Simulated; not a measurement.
# Ge4Cr4, LDA with spin-orbit coupling: a self-consistent calculation at fixed positions

Program: an electronic-structure code (development build), plane waves with its own PAW datasets. The cell is a known structure type with other elements put in, then strained and with its atoms displaced. It was generated, and needn't be a real material.

## Input

Lengths are in Å, energies in eV and positions fractional. Keys for the starting density, mixing and convergence are left out.

```yaml
crystal:
  lattice:
    - [5.668165, 0.090411, -0.052781]
    - [0.054431, 3.349489, -8.1e-05]
    - [-0.057135, -0.000146, 6.15185]
  atoms:
    - { symbol: Ge, position: [0.188463, 0.254515, 0.572521] }
    - { symbol: Ge, position: [0.311673, 0.768263, 0.067356] }
    - { symbol: Ge, position: [0.68249, 0.246216, 0.918487] }
    - { symbol: Ge, position: [0.821631, 0.721809, 0.411561] }
    - { symbol: Cr, position: [0.001119, 0.241113, 0.191653] }
    - { symbol: Cr, position: [0.49867, 0.755566, 0.696991] }
    - { symbol: Cr, position: [0.499575, 0.244504, 0.301729] }
    - { symbol: Cr, position: [0.989981, 0.783009, 0.818248] }
kpoints:
  mp_grid: { grid: [3, 5, 3], shift: [0.0, 0.0, 0.0] }
magnetization:
  noncollinear: true
  spin_orbit: true
scf:
  occupations: { method: fermi_dirac }
hamiltonian:
  pseudopotentials: { kind: paw_fr }
  xc: lda
basis:
  ecutwfc: 420
```

## Result

- Free energy: -30154.2691 eV per cell, -3769.2836 eV per atom (its zero depends on the PAW datasets)
- Energy extrapolated to zero smearing: -30154.1371 eV per cell
- Valence electrons: 112
- k-points at the start of the run: 23
- Spin: spinor wavefunctions, with every site's spin moment under 0.01 μB

Electrons near each atom are the smooth valence density's integral over a sphere (radii in Å: Ge 1.40, Cr 1.40). The spheres may overlap, only waves up to 11 Å⁻¹ are summed, and the values aren't ionic charges.

| Atom | Electrons |
|---|---|
| Ge 1 | 13.30 |
| Ge 2 | 13.39 |
| Ge 3 | 13.44 |
| Ge 4 | 13.33 |
| Cr 5 | 13.70 |
| Cr 6 | 13.63 |
| Cr 7 | 13.59 |
| Cr 8 | 13.61 |

Long-wave Fourier components of the smooth valence density, as its integral over the cell times exp(-iG·r), in electrons:

| h k l | d, Å | Re | Im |
|---|---|---|---|
| 0 0 1 | 6.151 | 2.07 | -0.44 |
| 1 0 0 | 5.665 | 0.26 | 0.06 |
| 1 0 -1 | 4.206 | 0.01 | 2.02 |
| 1 0 1 | 4.129 | -0.07 | -1.02 |
| 0 1 0 | 3.348 | 2.68 | -0.43 |
| 0 0 2 | 3.075 | -6.49 | 2.82 |
| 0 1 1 | 2.941 | -13.0 | 3.02 |
| 0 1 -1 | 2.940 | 20.3 | -0.39 |
| 1 1 0 | 2.924 | 0.05 | -1.35 |
| 1 -1 0 | 2.843 | 0.81 | -2.53 |
| 2 0 0 | 2.833 | 10.4 | 1.54 |
| 1 0 -2 | 2.724 | 29.2 | -4.15 |
| 1 0 2 | 2.682 | -26.4 | -1.96 |
| 1 1 -1 | 2.650 | 30.5 | -1.68 |

A later search on this cell and these settings reached a lower state, so the state above isn't the ground state.
